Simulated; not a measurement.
# Li6Au2, PBE: a self-consistent calculation at fixed positions

Program: an electronic-structure code (development build), plane waves with its own PAW datasets. The cell is a slab in vacuum. It was generated, and needn't be a real material.

## Input

Lengths are in Å, energies in eV and positions fractional. Keys for the starting density, mixing and convergence are left out.

```yaml
crystal:
  lattice:
    - [4.483829, 0.0, 0.0]
    - [2.147603, 3.870144, 0.0]
    - [0.0, 0.0, 16.685415]
  atoms:
    - { symbol: Li, position: [0.311353, 0.285779, 0.023882] }
    - { symbol: Li, position: [0.601945, 0.656959, 0.252478] }
    - { symbol: Li, position: [0.959487, 0.008476, 0.138748] }
    - { symbol: Li, position: [0.297343, 0.324337, 0.340289] }
    - { symbol: Li, position: [0.61722, 0.640908, 0.077906] }
    - { symbol: Li, position: [0.893071, 0.97055, 0.308676] }
    - { symbol: Au, position: [0.281092, 0.326656, 0.192228] }
    - { symbol: Au, position: [0.614, 0.642811, 0.398404] }
kpoints:
  mp_grid: { grid: [5, 5, 1], shift: [0.0, 0.0, 0.0] }
magnetization:
  spin_polarized: false
scf:
  occupations: { method: fermi_dirac }
  lower_state_search: "off"
hamiltonian:
  pseudopotentials: { kind: paw }
  xc: pbe
basis:
  ecutwfc: 420
```

## Result

- Free energy: -27527.8345 eV per cell, -3440.9793 eV per atom (its zero depends on the PAW datasets)
- Energy extrapolated to zero smearing: -27527.7876 eV per cell
- Valence electrons: 56
- k-points at the start of the run: 13
- Spin: not polarised

Electrons near each atom are the smooth valence density's integral over a sphere (radii in Å: Li 1.40, Au 1.40). The spheres may overlap, only waves up to 11 Å⁻¹ are summed, and the values aren't ionic charges.

| Atom | Electrons |
|---|---|
| Li 1 | 2.46 |
| Li 2 | 2.92 |
| Li 3 | 2.73 |
| Li 4 | 2.86 |
| Li 5 | 2.53 |
| Li 6 | 2.62 |
| Au 7 | 17.81 |
| Au 8 | 17.77 |

Long-wave Fourier components of the smooth valence density, as its integral over the cell times exp(-iG·r), in electrons:

| h k l | d, Å | Re | Im |
|---|---|---|---|
| 0 0 1 | 16.685 | -3.71 | -40.8 |
| 0 0 2 | 8.343 | -10.5 | 3.72 |
| 0 0 3 | 5.562 | -4.01 | -9.35 |
| 0 0 4 | 4.171 | -10.6 | 16.0 |
| 1 0 0 | 3.921 | -14.4 | -3.98 |
| 0 1 0 | 3.870 | -15.0 | -1.67 |
| 1 1 0 | 3.839 | -11.5 | -4.78 |
| 1 0 1 | 3.817 | 0.73 | -3.08 |
| 1 0 -1 | 3.817 | 12.3 | -20.8 |
| 0 1 1 | 3.770 | 0.11 | -2.50 |
| 0 1 -1 | 3.770 | 8.38 | -23.2 |
| 1 1 1 | 3.741 | -3.43 | 21.8 |
| 1 1 -1 | 3.741 | -3.34 | 3.16 |
| 1 0 2 | 3.548 | -17.2 | 1.97 |

This state isn't known to be the ground state.
